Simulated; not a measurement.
# Cu2Bi2Lu2, PBE: a self-consistent calculation at fixed positions

Program: an electronic-structure code (development build), plane waves with its own PAW datasets. The cell is a known structure type with other elements put in, then strained and with its atoms displaced. It was generated, and needn't be a real material.

## Input

Lengths are in Å, energies in eV and positions fractional. Keys for the starting density, mixing and convergence are left out.

```yaml
crystal:
  lattice:
    - [4.314088, -0.005859, -0.008666]
    - [-2.162118, 3.746516, -0.000941]
    - [-0.017306, -0.012162, 8.634146]
  atoms:
    - { symbol: Cu, position: [0.349348, 0.662788, 0.764775] }
    - { symbol: Cu, position: [0.641233, 0.344417, 0.240709] }
    - { symbol: Bi, position: [0.325393, 0.663823, 0.251572] }
    - { symbol: Bi, position: [0.681997, 0.35552, 0.755397] }
    - { symbol: Lu, position: [0.004433, 0.978517, 0.999328] }
    - { symbol: Lu, position: [0.008718, 0.996011, 0.506449] }
kpoints:
  mp_grid: { grid: [5, 5, 2], shift: [0.5, 0.0, 0.0] }
magnetization:
  spin_polarized: false
scf:
  occupations: { method: fermi_dirac }
  lower_state_search: "off"
hamiltonian:
  pseudopotentials: { kind: paw }
  xc: pbe
basis:
  ecutwfc: 420
```

## Result

- Free energy: -67509.2434 eV per cell, -11251.5406 eV per atom (its zero depends on the PAW datasets)
- Energy extrapolated to zero smearing: -67509.1907 eV per cell
- Valence electrons: 118
- k-points at the start of the run: 26
- Spin: not polarised

Electrons near each atom are the smooth valence density's integral over a sphere (radii in Å: Cu 1.40, Bi 1.40, Lu 1.40). The spheres may overlap, only waves up to 11 Å⁻¹ are summed, and the values aren't ionic charges.

| Atom | Electrons |
|---|---|
| Cu 1 | 18.79 |
| Cu 2 | 18.77 |
| Bi 3 | 13.17 |
| Bi 4 | 13.19 |
| Lu 5 | 22.76 |
| Lu 6 | 22.68 |

Long-wave Fourier components of the smooth valence density, as its integral over the cell times exp(-iG·r), in electrons:

| h k l | d, Å | Re | Im |
|---|---|---|---|
| 0 0 1 | 8.634 | 3.13 | 0.99 |
| 0 0 2 | 4.317 | -13.6 | 0.59 |
| 0 1 0 | 3.744 | 9.85 | 4.13 |
| 1 -1 0 | 3.742 | 17.5 | -5.57 |
| 1 0 0 | 3.734 | 10.4 | -1.96 |
| 0 1 -1 | 3.438 | 9.52 | 1.65 |
| 1 -1 -1 | 3.436 | 12.1 | -1.33 |
| 1 0 -1 | 3.433 | -9.61 | -1.56 |
| 1 -1 1 | 3.431 | -14.2 | -1.50 |
| 0 1 1 | 3.431 | -12.6 | 2.71 |
| 1 0 1 | 3.421 | 6.75 | 2.34 |
| 0 0 3 | 2.878 | -6.83 | 2.62 |
| 0 1 -2 | 2.832 | 59.6 | 3.93 |
| 1 0 -2 | 2.831 | 53.4 | 0.84 |

This state isn't known to be the ground state.
